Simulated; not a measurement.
# Y4V2Si4C2, a composed functional: a self-consistent calculation at fixed positions

Program: an electronic-structure code (development build), plane waves with its own PAW datasets. The cell is a known structure type with other elements put in, then strained and with its atoms displaced. It was generated, and needn't be a real material.

## Input

Lengths are in Å, energies in eV and positions fractional. Keys for the starting density, mixing and convergence are left out.

```yaml
crystal:
  lattice:
    - [6.828693, 0.015818, 0.012109]
    - [0.015818, 6.8346, -0.018354]
    - [0.007308, -0.011078, 4.148876]
  atoms:
    - { symbol: "Y", position: [0.189197, 0.672811, 0.504904] }
    - { symbol: "Y", position: [0.336325, 0.178533, 0.503372] }
    - { symbol: "Y", position: [0.82637, 0.315792, 0.520481] }
    - { symbol: "Y", position: [0.677798, 0.831608, 0.479982] }
    - { symbol: V, position: [0.995184, 0.999624, 0.983915] }
    - { symbol: V, position: [0.503163, 0.50099, 0.018119] }
    - { symbol: Si, position: [0.616171, 0.124397, 0.00975] }
    - { symbol: Si, position: [0.866722, 0.619126, 0.985962] }
    - { symbol: Si, position: [0.38446, 0.886781, 0.024954] }
    - { symbol: Si, position: [0.137477, 0.373597, 0.98849] }
    - { symbol: C, position: [0.99674, 0.999779, 0.513395] }
    - { symbol: C, position: [0.508469, 0.500524, 0.457771] }
kpoints:
  mp_grid: { grid: [3, 3, 4], shift: [0.5, 0.5, 0.0] }
magnetization:
  spin_polarized: false
scf:
  occupations: { method: fermi_dirac }
  lower_state_search: "off"
hamiltonian:
  pseudopotentials: { kind: paw }
  xc: { exchange: r2scan, correlation: pbesol }
basis:
  ecutwfc: 500
```

## Result

- Free energy: -24386.2064 eV per cell, -2032.1839 eV per atom (its zero depends on the PAW datasets)
- Energy extrapolated to zero smearing: -24386.1073 eV per cell
- Valence electrons: 94
- k-points at the start of the run: 19
- Spin: not polarised

Electrons near each atom are the smooth valence density's integral over a sphere (radii in Å: Y 1.40, V 1.40, Si 1.40, C 1.06). The spheres may overlap, only waves up to 11 Å⁻¹ are summed, and the values aren't ionic charges.

| Atom | Electrons |
|---|---|
| Y 1 | 9.01 |
| Y 2 | 9.09 |
| Y 3 | 9.06 |
| Y 4 | 9.09 |
| V 5 | 12.35 |
| V 6 | 12.57 |
| Si 7 | 3.75 |
| Si 8 | 3.55 |
| Si 9 | 3.70 |
| Si 10 | 3.57 |
| C 11 | 3.80 |
| C 12 | 3.89 |

Long-wave Fourier components of the smooth valence density, as its integral over the cell times exp(-iG·r), in electrons:

| h k l | d, Å | Re | Im |
|---|---|---|---|
| 0 1 0 | 6.835 | 0.65 | -0.72 |
| 1 0 0 | 6.829 | -1.68 | 0.84 |
| 1 1 0 | 4.842 | 16.9 | 1.00 |
| 1 -1 0 | 4.819 | 16.4 | 1.11 |
| 0 0 1 | 4.149 | -6.24 | -0.42 |
| 0 1 -1 | 3.555 | -1.91 | -1.52 |
| 1 0 1 | 3.551 | 0.54 | 4.60 |
| 1 0 -1 | 3.540 | 0.17 | -3.95 |
| 0 1 1 | 3.538 | 1.10 | 2.12 |
| 0 2 0 | 3.417 | 9.52 | -0.18 |
| 2 0 0 | 3.414 | 9.11 | 1.40 |
| 1 -1 1 | 3.154 | 15.1 | -2.24 |
| 1 1 -1 | 3.152 | 13.1 | -1.02 |
| 1 1 1 | 3.148 | 13.6 | -0.27 |

This state isn't known to be the ground state.
